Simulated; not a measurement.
# O4Zr2, Hartree-Fock: a self-consistent calculation at fixed positions

Program: an electronic-structure code (development build), plane waves with its own PAW datasets. The cell is strained, with displaced atoms. It was generated, and needn't be a real material.

## Input

Lengths are in Å, energies in eV and positions fractional. Keys for the starting density, mixing and convergence are left out.

```yaml
crystal:
  lattice:
    - [3.69939643, 0.01342508, 0.05602999]
    - [0.01342508, 3.78737962, -0.01678469]
    - [0.08083722, -0.02421609, 5.35030456]
  atoms:
    - { symbol: O, position: [0.99198454, 0.49850301, 0.04623244] }
    - { symbol: O, position: [0.99720881, 0.49455792, 0.54965525] }
    - { symbol: O, position: [0.49754976, 0.99950434, 0.45210989] }
    - { symbol: O, position: [0.50480454, 0.99411027, 0.95844241] }
    - { symbol: Zr, position: [0.00246882, 0.99961528, 0.9959007] }
    - { symbol: Zr, position: [0.50336117, 0.50460637, 0.49511966] }
kpoints:
  mp_grid: { grid: [3, 3, 2], shift: [0, 0, 0] }
magnetization:
  spin_polarized: false
scf:
  occupations: { method: gaussian, width: 0.0342 }
hamiltonian:
  pseudopotentials: { kind: paw }
  xc: hf
basis:
  ecutwfc: 420
```

## Result

The hybrid ran on the mesh above. Its free energy and density were then corrected to a 5×5×4 mesh, by adding the change that a PBE run showed between the two meshes.

- Free energy: -10518.6192 eV per cell, -1753.1032 eV per atom (its zero depends on the PAW datasets)
- Valence electrons: 48
- k-points at the start of the run: 10
- Spin: not polarised

Electrons near each atom are the smooth valence density's integral over a sphere (radii in Å: O 0.95, Zr 1.40). The spheres may overlap, only waves up to 11 Å⁻¹ are summed, and the values aren't ionic charges.

| Atom | Electrons |
|---|---|
| O 1 | 6.03 |
| O 2 | 6.08 |
| O 3 | 6.04 |
| O 4 | 6.10 |
| Zr 5 | 10.95 |
| Zr 6 | 10.91 |

Long-wave Fourier components of the smooth valence density, as its integral over the cell times exp(-iG·r), in electrons:

| h k l | d, Å | Re | Im |
|---|---|---|---|
| 0 0 1 | 5.348 | 0.11 | -0.16 |
| 0 1 0 | 3.787 | 0.01 | 0.21 |
| 1 0 0 | 3.698 | -0.01 | 0.49 |
| 0 1 -1 | 3.104 | 11.9 | 0.04 |
| 1 0 1 | 3.086 | 11.7 | 0.76 |
| 0 1 1 | 3.078 | 11.8 | 0.17 |
| 1 0 -1 | 2.999 | 11.4 | -0.46 |
| 0 0 2 | 2.674 | 25.0 | 0.30 |
| 1 1 0 | 2.656 | -7.47 | -0.91 |
| 1 -1 0 | 2.636 | -7.44 | 0.08 |
| 1 1 1 | 2.393 | -0.09 | 0.20 |
| 1 -1 1 | 2.391 | -0.20 | 0.01 |
| 1 1 -1 | 2.364 | -0.04 | 0.13 |
| 1 -1 -1 | 2.339 | 0.08 | -0.06 |

This state isn't known to be the ground state.
